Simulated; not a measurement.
# Au2Pb4, a composed functional: a self-consistent calculation at fixed positions

Program: an electronic-structure code (development build), plane waves with its own PAW datasets. The cell is strained, with displaced atoms. It was generated, and needn't be a real material.

## Input

Lengths are in Å, energies in eV and positions fractional. Keys for the starting density, mixing and convergence are left out.

```yaml
crystal:
  lattice:
    - [-0.00215, -0.079483, 5.55263]
    - [3.649416, -3.594182, 2.826395]
    - [3.762708, 3.705324, -2.82918]
  atoms:
    - { symbol: Au, position: [0.242405, 0.004115, 0.00973] }
    - { symbol: Au, position: [0.750038, 0.026577, 0.999504] }
    - { symbol: Pb, position: [0.723488, 0.436153, 0.85279] }
    - { symbol: Pb, position: [0.143029, 0.171671, 0.514249] }
    - { symbol: Pb, position: [0.356541, 0.507708, 0.174119] }
    - { symbol: Pb, position: [0.819418, 0.84169, 0.480261] }
kpoints:
  mp_grid: { grid: [3, 2, 2], shift: [0, 0, 0] }
magnetization:
  spin_polarized: false
scf:
  occupations: { method: methfessel_paxton, width: 0.0134 }
hamiltonian:
  pseudopotentials: { kind: paw }
  xc:
    exchange: pbe
    correlation: pbe
    exx: { coeff: 0.165, omega: 0.259 }
basis:
  ecutwfc: 420
```

## Result

The hybrid ran on the mesh above. Its free energy and density were then corrected to a 4×4×4 mesh, by adding the change that a PBE run showed between the two meshes.

- Free energy: -73937.1362 eV per cell, -12322.8560 eV per atom (its zero depends on the PAW datasets)
- Valence electrons: 94
- k-points at the start of the run: 8
- Spin: not polarised

Electrons near each atom are the smooth valence density's integral over a sphere (radii in Å: Au 1.40, Pb 1.40). The spheres may overlap, only waves up to 11 Å⁻¹ are summed, and the values aren't ionic charges.

| Atom | Electrons |
|---|---|
| Au 1 | 18.00 |
| Au 2 | 17.99 |
| Pb 3 | 12.12 |
| Pb 4 | 12.01 |
| Pb 5 | 12.01 |
| Pb 6 | 12.00 |

Long-wave Fourier components of the smooth valence density, as its integral over the cell times exp(-iG·r), in electrons:

| h k l | d, Å | Re | Im |
|---|---|---|---|
| 0 0 1 | 5.250 | 21.8 | -2.29 |
| 0 1 0 | 5.093 | 21.7 | -7.24 |
| 1 1 -1 | 4.462 | 3.95 | 0.20 |
| 1 0 -1 | 4.443 | 0.45 | -3.04 |
| 1 1 0 | 4.442 | 5.58 | -1.85 |
| 1 0 0 | 4.340 | 3.30 | 3.29 |
| 0 1 1 | 3.705 | 13.8 | -3.81 |
| 0 1 -1 | 3.608 | 4.22 | -4.40 |
| 1 0 -2 | 2.877 | 26.1 | -0.17 |
| 1 1 -2 | 2.859 | -14.1 | -1.51 |
| 1 1 1 | 2.843 | 23.1 | -1.65 |
| 1 2 0 | 2.824 | -20.9 | -2.15 |
| 1 2 -1 | 2.807 | 20.0 | -0.03 |
| 1 0 1 | 2.794 | -19.1 | 3.70 |

This state isn't known to be the ground state.
